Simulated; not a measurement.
# Mo2Ta2N2, BLYP +U: a self-consistent calculation at fixed positions

Program: an electronic-structure code (development build), plane waves with its own PAW datasets. The cell is strained, with displaced atoms. It was generated, and needn't be a real material.

## Input

Lengths are in Å, energies in eV and positions fractional. Keys for the starting density, mixing and convergence are left out.

```yaml
crystal:
  lattice:
    - [3.132929, -0.065499, 0.018223]
    - [-0.065499, 3.038744, -0.081665]
    - [0.046135, -0.206746, 7.990045]
  atoms:
    - { symbol: Mo, position: [0.965634, 0.518687, 0.902617] }
    - { symbol: Mo, position: [0.450598, 0.944688, 0.107376] }
    - { symbol: Ta, position: [0.015164, 0.554587, 0.343267] }
    - { symbol: Ta, position: [0.514381, 0.96584, 0.66502] }
    - { symbol: "N", position: [0.948207, 0.48611, 0.599526] }
    - { symbol: "N", position: [0.53324, 0.944562, 0.39778] }
kpoints:
  mp_grid: { grid: [6, 6, 3], shift: [0.5, 0.5, 0.5] }
magnetization:
  spin_polarized: true
  magnetic_field: -360.75
scf:
  occupations: { method: gaussian, width: 0.1735 }
hamiltonian:
  pseudopotentials: { kind: paw }
  xc: blyp
  hubbard:
    projectors: all-electron-ortho-atomic
    sites: [{ species: Mo, l: d, u_eff: 1.36 }]
basis:
  ecutwfc: 420
```

## Result

- Free energy: -30620.2346 eV per cell, -5103.3724 eV per atom (its zero depends on the PAW datasets)
- Energy extrapolated to zero smearing: -30620.2121 eV per cell
- Valence electrons: 64
- k-points at the start of the run: 54
- Spin: collinear
- Total spin moment of the cell: about -0.1 μB

Electrons near each atom are the smooth valence density's integral over a sphere (radii in Å: Mo 1.40, Ta 1.40, N 1.02). The spheres may overlap, only waves up to 11 Å⁻¹ are summed, and the values aren't ionic charges. The spin moments are the program's own, from other spheres that don't overlap.

| Atom | Electrons | Spin moment, μB |
|---|---|---|
| Mo 1 | 12.90 | -0.02 |
| Mo 2 | 12.95 | -0.01 |
| Ta 3 | 11.82 | -0.01 |
| Ta 4 | 11.58 | -0.01 |
| N 5 | 5.13 | 0.00 |
| N 6 | 5.21 | 0.00 |

Long-wave Fourier components of the smooth valence density, as its integral over the cell times exp(-iG·r), in electrons:

| h k l | d, Å | Re | Im |
|---|---|---|---|
| 0 0 1 | 7.981 | 0.51 | -0.39 |
| 0 0 2 | 3.991 | 0.43 | 0.08 |
| 1 0 0 | 3.131 | 0.09 | 1.12 |
| 0 1 0 | 3.034 | -0.39 | 8.24 |
| 1 0 1 | 2.924 | -3.45 | -0.21 |
| 1 0 -1 | 2.905 | 3.81 | -3.61 |
| 0 1 -1 | 2.886 | -2.83 | 2.32 |
| 0 1 1 | 2.788 | 2.25 | -1.96 |
| 0 0 3 | 2.660 | 8.27 | -0.38 |
| 0 1 -2 | 2.478 | -1.00 | 14.5 |
| 1 0 2 | 2.475 | -0.64 | 15.6 |
| 1 0 -2 | 2.451 | 3.15 | -14.4 |
| 0 1 2 | 2.356 | -1.85 | -13.8 |
| 1 -1 0 | 2.226 | -22.9 | -0.52 |

This state isn't known to be the ground state.
